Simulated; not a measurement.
# ReF4, PBE: a self-consistent calculation at fixed positions

Program: an electronic-structure code (development build), plane waves with its own PAW datasets. The system is an isolated atom, molecule or cluster in a periodic box.

## Input

Lengths are in Å, energies in eV and positions fractional. Keys for the starting density, mixing and convergence are left out.

```yaml
crystal:
  lattice:
    - [10.900219, 0.0, 0.0]
    - [0.0, 10.900219, 0.0]
    - [0.0, 0.0, 10.900219]
  atoms:
    - { symbol: Re, position: [0.5, 0.5, 0.5], spin: -2.12 }
    - { symbol: F, position: [0.61178527, 0.61178527, 0.61178527] }
    - { symbol: F, position: [0.61178527, 0.38821473, 0.38821473] }
    - { symbol: F, position: [0.38821473, 0.61178527, 0.38821473] }
    - { symbol: F, position: [0.38821473, 0.38821473, 0.61178527] }
kpoints:
  mp_grid: { grid: [1, 1, 1], shift: [0.0, 0.0, 0.0] }
magnetization:
  spin_polarized: true
scf:
  occupations: { method: gaussian, width: 0.0482 }
  lower_state_search: "off"
hamiltonian:
  pseudopotentials: { kind: paw }
  xc: pbe
basis:
  ecutwfc: 420
```

## Result

- Free energy: -14095.3749 eV per cell, -2819.0750 eV per atom (its zero depends on the PAW datasets)
- Valence electrons: 43
- Spin: collinear
- Total spin moment of the cell: about -3.0 μB

Electrons near each atom are the smooth valence density's integral over a sphere (radii in Å: Re 1.40, F 0.96). The spheres may overlap, only waves up to 11 Å⁻¹ are summed, and the values aren't ionic charges. The spin moments are the program's own, from other spheres that don't overlap.

| Atom | Electrons | Spin moment, μB |
|---|---|---|
| Re 1 | 12.93 | -1.65 |
| F 2 | 6.56 | -0.08 |
| F 3 | 6.56 | -0.08 |
| F 4 | 6.56 | -0.08 |
| F 5 | 6.56 | -0.08 |

Long-wave Fourier components of the smooth valence density, as its integral over the cell times exp(-iG·r), in electrons:

| h k l | d, Å | Re | Im |
|---|---|---|---|
| 0 0 1 | 10.900 | -34.9 | 0.00 |
| 0 1 0 | 10.900 | -34.9 | 0.00 |
| 1 0 0 | 10.900 | -34.9 | 0.00 |
| 0 1 1 | 7.708 | 28.8 | 0.00 |
| 0 1 -1 | 7.708 | 28.8 | 0.00 |
| 1 0 1 | 7.708 | 28.8 | 0.00 |
| 1 0 -1 | 7.708 | 28.8 | 0.00 |
| 1 1 0 | 7.708 | 28.8 | 0.00 |
| 1 -1 0 | 7.708 | 28.8 | 0.00 |
| 1 1 1 | 6.293 | -24.2 | -7.30 |
| 1 1 -1 | 6.293 | -24.2 | 7.30 |
| 1 -1 1 | 6.293 | -24.2 | 7.30 |
| 1 -1 -1 | 6.293 | -24.2 | -7.30 |
| 0 0 2 | 5.450 | 16.0 | 0.00 |

This state isn't known to be the ground state.
